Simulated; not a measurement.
# Ni3Ti, PBE: a self-consistent calculation at fixed positions

Program: an electronic-structure code (development build), plane waves with its own PAW datasets. The cell is a known structure type with other elements put in, at an estimated volume. It was generated, and needn't be a real material.

## Input

Lengths are in Å, energies in eV and positions fractional. Keys for the starting density, mixing and convergence are left out.

```yaml
crystal:
  lattice:
    - [3.583939, 0.0, 0.0]
    - [0.0, 3.583939, 0.0]
    - [0.0, 0.0, 3.583939]
  atoms:
    - { symbol: Ni, position: [0.0, 0.5, 0.5] }
    - { symbol: Ni, position: [0.5, 0.0, 0.5] }
    - { symbol: Ni, position: [0.5, 0.5, 0.0] }
    - { symbol: Ti, position: [0.0, 0.0, 0.0] }
kpoints:
  mp_grid: { grid: [5, 5, 5], shift: [0.0, 0.0, 0.0] }
magnetization:
  spin_polarized: false
scf:
  occupations: { method: cold, width: 0.0244 }
  lower_state_search: "off"
hamiltonian:
  pseudopotentials: { kind: paw }
  xc: pbe
basis:
  ecutwfc: 420
```

## Result

- Free energy: -20020.6905 eV per cell, -5005.1726 eV per atom (its zero depends on the PAW datasets)
- Energy extrapolated to zero smearing: -20020.6904 eV per cell
- Valence electrons: 66
- k-points at the start of the run: 10
- Spin: not polarised

Electrons near each atom are the smooth valence density's integral over a sphere (radii in Å: Ni 1.38, Ti 1.40). The spheres may overlap, only waves up to 11 Å⁻¹ are summed, and the values aren't ionic charges.

| Atom | Electrons |
|---|---|
| Ni 1 | 18.01 |
| Ni 2 | 18.01 |
| Ni 3 | 18.01 |
| Ti 4 | 11.33 |

Long-wave Fourier components of the smooth valence density, as the integral over the cell of the density times exp(-iG·r), in electrons:

| h k l | d, Å | Re | Im |
|---|---|---|---|
| 0 0 1 | 3.584 | -6.42 | 0.00 |
| 0 1 0 | 3.584 | -6.42 | 0.00 |
| 1 0 0 | 3.584 | -6.42 | 0.00 |
| 0 1 1 | 2.534 | -6.15 | 0.00 |
| 0 1 -1 | 2.534 | -6.15 | 0.00 |
| 1 0 1 | 2.534 | -6.15 | 0.00 |
| 1 0 -1 | 2.534 | -6.15 | 0.00 |
| 1 1 0 | 2.534 | -6.15 | 0.00 |
| 1 -1 0 | 2.534 | -6.15 | 0.00 |
| 1 1 1 | 2.069 | 37.1 | 0.00 |
| 1 1 -1 | 2.069 | 37.1 | 0.00 |
| 1 -1 1 | 2.069 | 37.1 | 0.00 |
| 1 -1 -1 | 2.069 | 37.1 | 0.00 |
| 0 0 2 | 1.792 | 32.5 | 0.00 |

This state isn't known to be the ground state. Spin polarisation was switched off, and a magnetic state may lie much lower.
